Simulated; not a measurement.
# Au8Nd4, PBE +U: a self-consistent calculation at fixed positions

Program: an electronic-structure code (development build), plane waves with its own PAW datasets. The cell is a known structure type with other elements put in, at an estimated volume. It was generated, and needn't be a real material.

## Input

Lengths are in Å, energies in eV and positions fractional. Keys for the starting density, mixing and convergence are left out.

```yaml
crystal:
  lattice:
    - [2.36941095, 3.80063468, 4.00967285]
    - [7.10823284, 3.80063468, -4.00967285]
    - [0.0, 7.60126935, 0.0]
  atoms:
    - { symbol: Au, position: [0.24885, 0.91705, 0.96765] }
    - { symbol: Au, position: [0.74885, 0.41705, 0.46765] }
    - { symbol: Au, position: [0.24885, 0.91705, 0.36645] }
    - { symbol: Au, position: [0.74885, 0.41705, 0.86645] }
    - { symbol: Au, position: [0.25115, 0.58295, 0.53235] }
    - { symbol: Au, position: [0.75115, 0.08295, 0.03235] }
    - { symbol: Au, position: [0.25115, 0.58295, 0.13355] }
    - { symbol: Au, position: [0.75115, 0.08295, 0.63355] }
    - { symbol: Nd, position: [0.30745, 0.23085, 0.48085], spin: 2.1 }
    - { symbol: Nd, position: [0.80745, 0.73085, 0.98085], spin: 2.1 }
    - { symbol: Nd, position: [0.19255, 0.26915, 0.01915], spin: 2.1 }
    - { symbol: Nd, position: [0.69255, 0.76915, 0.51915], spin: 2.1 }
  symmetry: { detect: false, time_reversal: true }
kpoints:
  mp_grid: { grid: [4, 3, 3], shift: [0.0, 0.5, 0.0] }
magnetization:
  spin_polarized: true
scf:
  occupations: { method: fermi_dirac }
hamiltonian:
  pseudopotentials: { kind: paw }
  xc: pbe
  hubbard:
    projectors: all-electron-ortho-atomic
    sites: [{ species: Nd, l: f, u_eff: 5.61 }]
basis:
  ecutwfc: 420
```

## Result

- Free energy: -134524.6213 eV per cell, -11210.3851 eV per atom (its zero depends on the PAW datasets)
- Energy extrapolated to zero smearing: -134524.4759 eV per cell
- Valence electrons: 208
- k-points at the start of the run: 19
- Spin: collinear

Electrons near each atom are the smooth valence density's integral over a sphere (radii in Å: Au 1.40, Nd 1.40). The spheres may overlap, only waves up to 11 Å⁻¹ are summed, and the values aren't ionic charges. The spin moments are the program's own, from other spheres that don't overlap.

| Atom | Electrons | Spin moment, μB |
|---|---|---|
| Au 1 | 17.89 | 0.00 |
| Au 2 | 17.89 | 0.00 |
| Au 3 | 17.89 | 0.00 |
| Au 4 | 17.89 | 0.00 |
| Au 5 | 17.89 | 0.00 |
| Au 6 | 17.89 | 0.00 |
| Au 7 | 17.89 | 0.00 |
| Au 8 | 17.89 | 0.00 |
| Nd 9 | 11.33 | 3.11 |
| Nd 10 | 11.33 | 3.11 |
| Nd 11 | 11.33 | 3.11 |
| Nd 12 | 11.33 | 3.11 |

Long-wave Fourier components of the smooth valence density, as its integral over the cell times exp(-iG·r), in electrons:

| h k l | d, Å | Re | Im |
|---|---|---|---|
| 1 0 1 | 5.517 | -25.1 | 0.00 |
| 0 1 1 | 5.517 | 25.1 | 0.00 |
| 1 1 0 | 4.080 | 24.3 | 0.00 |
| 0 2 0 | 4.080 | 24.3 | 0.00 |
| 1 -1 0 | 4.010 | -25.7 | 0.00 |
| 1 1 2 | 3.801 | 56.6 | 0.00 |
| 2 1 1 | 2.839 | -35.2 | 0.00 |
| 1 0 -1 | 2.839 | 35.2 | 0.00 |
| 0 3 1 | 2.839 | 35.2 | 0.00 |
| 1 -2 1 | 2.839 | -35.2 | 0.00 |
| 2 2 2 | 2.781 | 58.0 | 0.00 |
| 1 3 2 | 2.781 | 58.0 | 0.00 |
| 1 -1 2 | 2.781 | 58.0 | 0.00 |
| 0 0 2 | 2.781 | 58.0 | 0.00 |

This state isn't known to be the ground state. An open f shell has many self-consistent states, and a run often ends in a higher one.
